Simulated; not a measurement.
# Sb4Pt2Nd2, r2SCAN: a self-consistent calculation at fixed positions

Program: an electronic-structure code (development build), plane waves with its own PAW datasets. The cell is a known structure type with other elements put in, then strained and with its atoms displaced. It was generated, and needn't be a real material.

## Input

Lengths are in Å, energies in eV and positions fractional. Keys for the starting density, mixing and convergence are left out.

```yaml
crystal:
  lattice:
    - [4.502458, -0.003073, -0.0136]
    - [-0.003073, 4.511769, 0.006128]
    - [-0.029722, 0.013392, 9.881364]
  atoms:
    - { symbol: Sb, position: [0.753696, 0.259815, 0.492518] }
    - { symbol: Sb, position: [0.243482, 0.772732, 0.496628] }
    - { symbol: Pt, position: [0.746691, 0.262929, 0.990701] }
    - { symbol: Pt, position: [0.24619, 0.750586, 0.994098] }
    - { symbol: Nd, position: [0.253256, 0.240625, 0.259404] }
    - { symbol: Nd, position: [0.750356, 0.757808, 0.74311] }
    - { symbol: Sb, position: [0.246199, 0.23065, 0.659245] }
    - { symbol: Sb, position: [0.773108, 0.741695, 0.343944] }
kpoints:
  mp_grid: { grid: [4, 4, 2], shift: [0.0, 0.0, 0.5] }
magnetization:
  spin_polarized: true
scf:
  occupations: { method: fermi_dirac }
hamiltonian:
  pseudopotentials: { kind: paw }
  xc: r2scan
basis:
  ecutwfc: 500
```

## Result

- Free energy: -65757.2272 eV per cell, -8219.6534 eV per atom (its zero depends on the PAW datasets)
- Energy extrapolated to zero smearing: -65757.0980 eV per cell
- Valence electrons: 124
- k-points at the start of the run: 16
- Spin: collinear
- Total spin moment of the cell: about 7.7 μB

Electrons near each atom are the smooth valence density's integral over a sphere (radii in Å: Sb 1.40, Pt 1.40, Nd 1.40). The spheres may overlap, only waves up to 11 Å⁻¹ are summed, and the values aren't ionic charges. The spin moments are the program's own, from other spheres that don't overlap.

| Atom | Electrons | Spin moment, μB |
|---|---|---|
| Sb 1 | 13.51 | 0.04 |
| Sb 2 | 13.53 | 0.02 |
| Pt 3 | 16.65 | -0.06 |
| Pt 4 | 16.65 | -0.06 |
| Nd 5 | 11.59 | 3.47 |
| Nd 6 | 11.56 | 3.45 |
| Sb 7 | 13.35 | 0.04 |
| Sb 8 | 13.44 | 0.03 |

Long-wave Fourier components of the smooth valence density, as its integral over the cell times exp(-iG·r), in electrons:

| h k l | d, Å | Re | Im |
|---|---|---|---|
| 0 0 1 | 9.881 | -10.6 | 0.85 |
| 0 0 2 | 4.941 | 23.9 | 5.03 |
| 0 1 0 | 4.512 | 1.69 | 0.00 |
| 1 0 0 | 4.502 | 2.58 | -0.13 |
| 0 1 1 | 4.108 | -1.99 | 1.53 |
| 1 0 -1 | 4.106 | -2.03 | 0.96 |
| 0 1 -1 | 4.100 | -2.84 | -1.36 |
| 1 0 1 | 4.088 | -1.31 | -0.89 |
| 1 0 -2 | 3.338 | 17.0 | -0.80 |
| 0 1 2 | 3.336 | -16.2 | -1.25 |
| 0 1 -2 | 3.327 | 13.6 | 1.93 |
| 1 0 2 | 3.318 | -16.7 | 1.36 |
| 0 0 3 | 3.294 | 25.6 | 0.75 |
| 1 -1 0 | 3.189 | -8.82 | -6.56 |

A later search on this cell and these settings reached a state 1.1 meV per atom lower, so the state above isn't the ground state. An open f shell has many self-consistent states, and a run often ends in a higher one.
